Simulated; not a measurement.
# Ru4Ge4Lu4, r2SCAN: a self-consistent calculation at fixed positions

Program: an electronic-structure code (development build), plane waves with its own PAW datasets. The cell is strained, with displaced atoms. It was generated, and needn't be a real material.

## Input

Lengths are in Å, energies in eV and positions fractional. Keys for the starting density, mixing and convergence are left out.

```yaml
crystal:
  lattice:
    - [7.061066, 0.102835, 0.066723]
    - [0.063742, 4.257422, -0.04823]
    - [0.070937, -0.082724, 7.535662]
  atoms:
    - { symbol: Ru, position: [0.166337, 0.245915, 0.557589] }
    - { symbol: Ru, position: [0.336122, 0.739204, 0.035145] }
    - { symbol: Ru, position: [0.704535, 0.314747, 0.95817] }
    - { symbol: Ru, position: [0.857672, 0.776068, 0.381644] }
    - { symbol: Ge, position: [0.808752, 0.213486, 0.584472] }
    - { symbol: Ge, position: [0.721633, 0.82699, 0.124133] }
    - { symbol: Ge, position: [0.254159, 0.259847, 0.892661] }
    - { symbol: Ge, position: [0.17588, 0.811078, 0.402142] }
    - { symbol: Lu, position: [0.491046, 0.24142, 0.31748] }
    - { symbol: Lu, position: [0.02454, 0.743098, 0.784494] }
    - { symbol: Lu, position: [0.976696, 0.279517, 0.213754] }
    - { symbol: Lu, position: [0.486082, 0.806748, 0.690114] }
kpoints:
  mp_grid: { grid: [3, 4, 3], shift: [0.0, 0.0, 0.0] }
magnetization:
  spin_polarized: false
scf:
  occupations: { method: fermi_dirac, width: 0.0269 }
  lower_state_search: "off"
hamiltonian:
  pseudopotentials: { kind: paw }
  xc: r2scan
basis:
  ecutwfc: 500
```

## Result

- Free energy: -99753.7333 eV per cell, -8312.8111 eV per atom (its zero depends on the PAW datasets)
- Energy extrapolated to zero smearing: -99753.7273 eV per cell
- Valence electrons: 220
- k-points at the start of the run: 19
- Spin: not polarised

Electrons near each atom are the smooth valence density's integral over a sphere (radii in Å: Ru 1.40, Ge 1.40, Lu 1.40). The spheres may overlap, only waves up to 11 Å⁻¹ are summed, and the values aren't ionic charges.

| Atom | Electrons |
|---|---|
| Ru 1 | 15.55 |
| Ru 2 | 15.17 |
| Ru 3 | 15.14 |
| Ru 4 | 15.74 |
| Ge 5 | 13.19 |
| Ge 6 | 13.62 |
| Ge 7 | 13.30 |
| Ge 8 | 13.72 |
| Lu 9 | 22.85 |
| Lu 10 | 22.96 |
| Lu 11 | 23.20 |
| Lu 12 | 22.83 |

Long-wave Fourier components of the smooth valence density, as its integral over the cell times exp(-iG·r), in electrons:

| h k l | d, Å | Re | Im |
|---|---|---|---|
| 0 0 1 | 7.533 | -6.23 | -5.64 |
| 1 0 0 | 7.058 | 12.3 | -2.92 |
| 1 0 1 | 5.201 | 9.61 | 0.92 |
| 1 0 -1 | 5.101 | -23.0 | 6.43 |
| 0 1 0 | 4.255 | 11.6 | -2.01 |
| 0 0 2 | 3.767 | -20.1 | 6.13 |
| 0 1 -1 | 3.742 | 16.5 | 3.22 |
| 1 1 0 | 3.693 | -1.22 | -0.04 |
| 0 1 1 | 3.670 | -42.5 | 4.50 |
| 1 -1 0 | 3.597 | -13.0 | 1.57 |
| 2 0 0 | 3.529 | 15.7 | 5.66 |
| 1 0 2 | 3.350 | 8.78 | 0.79 |
| 1 1 -1 | 3.329 | -2.91 | -6.40 |
| 1 1 1 | 3.304 | 10.7 | -2.35 |

This state isn't known to be the ground state.
